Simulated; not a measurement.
# SnI3Zn, r2SCAN: a self-consistent calculation at fixed positions

Program: an electronic-structure code (development build), plane waves with its own PAW datasets. The cell is a known structure type with other elements put in, then strained and with its atoms displaced. It was generated, and needn't be a real material.

## Input

Lengths are in Å, energies in eV and positions fractional. Keys for the starting density, mixing and convergence are left out.

```yaml
crystal:
  lattice:
    - [6.431518, -0.005063, -0.018044]
    - [-0.005063, 6.437373, -0.006991]
    - [-0.018044, -0.006991, 6.422953]
  atoms:
    - { symbol: Sn, position: [0.524641, 0.451602, 0.509402] }
    - { symbol: I, position: [0.009552, 0.498915, 0.510671] }
    - { symbol: I, position: [0.524853, 9.0e-05, 0.458284] }
    - { symbol: I, position: [0.529463, 0.46999, 0.992978] }
    - { symbol: Zn, position: [0.01296, 0.030935, 0.972677] }
kpoints:
  mp_grid: { grid: [3, 3, 3], shift: [0.5, 0.0, 0.5] }
magnetization:
  spin_polarized: false
scf:
  occupations: { method: fermi_dirac }
  lower_state_search: "off"
hamiltonian:
  pseudopotentials: { kind: paw }
  xc: r2scan
basis:
  ecutwfc: 500
```

## Result

- Free energy: -31948.0957 eV per cell, -6389.6191 eV per atom (its zero depends on the PAW datasets)
- Energy extrapolated to zero smearing: -31948.0134 eV per cell
- Valence electrons: 77
- k-points at the start of the run: 14
- Spin: not polarised

Electrons near each atom are the smooth valence density's integral over a sphere (radii in Å: Sn 1.40, I 1.40, Zn 1.40). The spheres may overlap, only waves up to 11 Å⁻¹ are summed, and the values aren't ionic charges.

| Atom | Electrons |
|---|---|
| Sn 1 | 11.88 |
| I 2 | 15.02 |
| I 3 | 15.04 |
| I 4 | 15.03 |
| Zn 5 | 10.70 |

Long-wave Fourier components of the smooth valence density, as its integral over the cell times exp(-iG·r), in electrons:

| h k l | d, Å | Re | Im |
|---|---|---|---|
| 0 1 0 | 6.437 | -15.4 | -8.57 |
| 1 0 0 | 6.431 | -15.5 | 5.14 |
| 0 0 1 | 6.423 | -15.6 | 0.34 |
| 1 0 -1 | 4.558 | 5.92 | -5.94 |
| 1 -1 0 | 4.553 | 5.19 | -5.43 |
| 0 1 -1 | 4.552 | 6.29 | 2.70 |
| 1 1 0 | 4.546 | 6.75 | 1.69 |
| 0 1 1 | 4.542 | 7.50 | -4.96 |
| 1 0 1 | 4.532 | 6.94 | 3.59 |
| 1 1 -1 | 3.720 | 33.7 | -11.1 |
| 1 -1 -1 | 3.719 | 34.2 | -6.49 |
| 1 -1 1 | 3.710 | 35.4 | 3.12 |
| 1 1 1 | 3.701 | 35.2 | -1.42 |
| 0 2 0 | 3.219 | 46.4 | 5.56 |

This state isn't known to be the ground state.
